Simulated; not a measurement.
# Te4Au2Br2, r2SCAN: a self-consistent calculation at fixed positions

Program: an electronic-structure code (development build), plane waves with its own PAW datasets. The cell is a known structure type with other elements put in, at an estimated volume. It was generated, and needn't be a real material.

## Input

Lengths are in Å, energies in eV and positions fractional. Keys for the starting density, mixing and convergence are left out.

```yaml
crystal:
  lattice:
    - [4.107316, 0.0, 0.0]
    - [2.053658, -6.062378, 0.0]
    - [0.0, 0.0, -8.963554]
  atoms:
    - { symbol: Te, position: [0.61077, 0.77846, 0.94839] }
    - { symbol: Te, position: [0.38923, 0.22154, 0.44839] }
    - { symbol: Te, position: [0.38923, 0.22154, 0.05161] }
    - { symbol: Te, position: [0.61077, 0.77846, 0.55161] }
    - { symbol: Au, position: [0.08659, 0.82682, 0.75] }
    - { symbol: Au, position: [0.91341, 0.17318, 0.25] }
    - { symbol: Br, position: [0.8391, 0.3218, 0.75] }
    - { symbol: Br, position: [0.1609, 0.6782, 0.25] }
kpoints:
  mp_grid: { grid: [5, 3, 2], shift: [0.5, 0.5, 0.5] }
magnetization:
  spin_polarized: false
scf:
  occupations: { method: fermi_dirac, width: 0.0161 }
  lower_state_search: "off"
hamiltonian:
  pseudopotentials: { kind: paw }
  xc: r2scan
basis:
  ecutwfc: 500
```

## Result

- Free energy: -59893.7359 eV per cell, -7486.7170 eV per atom (its zero depends on the PAW datasets)
- Energy extrapolated to zero smearing: -59893.7359 eV per cell
- Valence electrons: 116
- k-points at the start of the run: 8
- Spin: not polarised

Electrons near each atom are the smooth valence density's integral over a sphere (radii in Å: Te 1.40, Au 1.40, Br 1.40). The spheres may overlap, only waves up to 11 Å⁻¹ are summed, and the values aren't ionic charges.

| Atom | Electrons |
|---|---|
| Te 1 | 14.00 |
| Te 2 | 14.00 |
| Te 3 | 14.00 |
| Te 4 | 14.00 |
| Au 5 | 17.87 |
| Au 6 | 17.87 |
| Br 7 | 6.05 |
| Br 8 | 6.05 |

Long-wave Fourier components of the smooth valence density, as the integral over the cell of the density times exp(-iG·r), in electrons:

| h k l | d, Å | Re | Im |
|---|---|---|---|
| 0 1 0 | 6.062 | 20.2 | 0.00 |
| 0 1 1 | 5.022 | -34.6 | 0.00 |
| 0 1 -1 | 5.022 | 34.6 | 0.00 |
| 0 0 2 | 4.482 | -1.08 | 0.00 |
| 1 0 0 | 3.890 | -6.04 | 0.00 |
| 1 1 0 | 3.890 | -6.04 | 0.00 |
| 0 1 2 | 3.604 | -3.03 | 0.00 |
| 0 1 -2 | 3.604 | -3.03 | 0.00 |
| 1 0 1 | 3.569 | -1.15 | 0.00 |
| 1 0 -1 | 3.569 | 1.15 | 0.00 |
| 1 1 1 | 3.569 | 1.15 | 0.00 |
| 1 1 -1 | 3.569 | -1.15 | 0.00 |
| 0 2 0 | 3.031 | -52.4 | 0.00 |
| 1 0 2 | 2.938 | -45.0 | 0.00 |

This state isn't known to be the ground state.
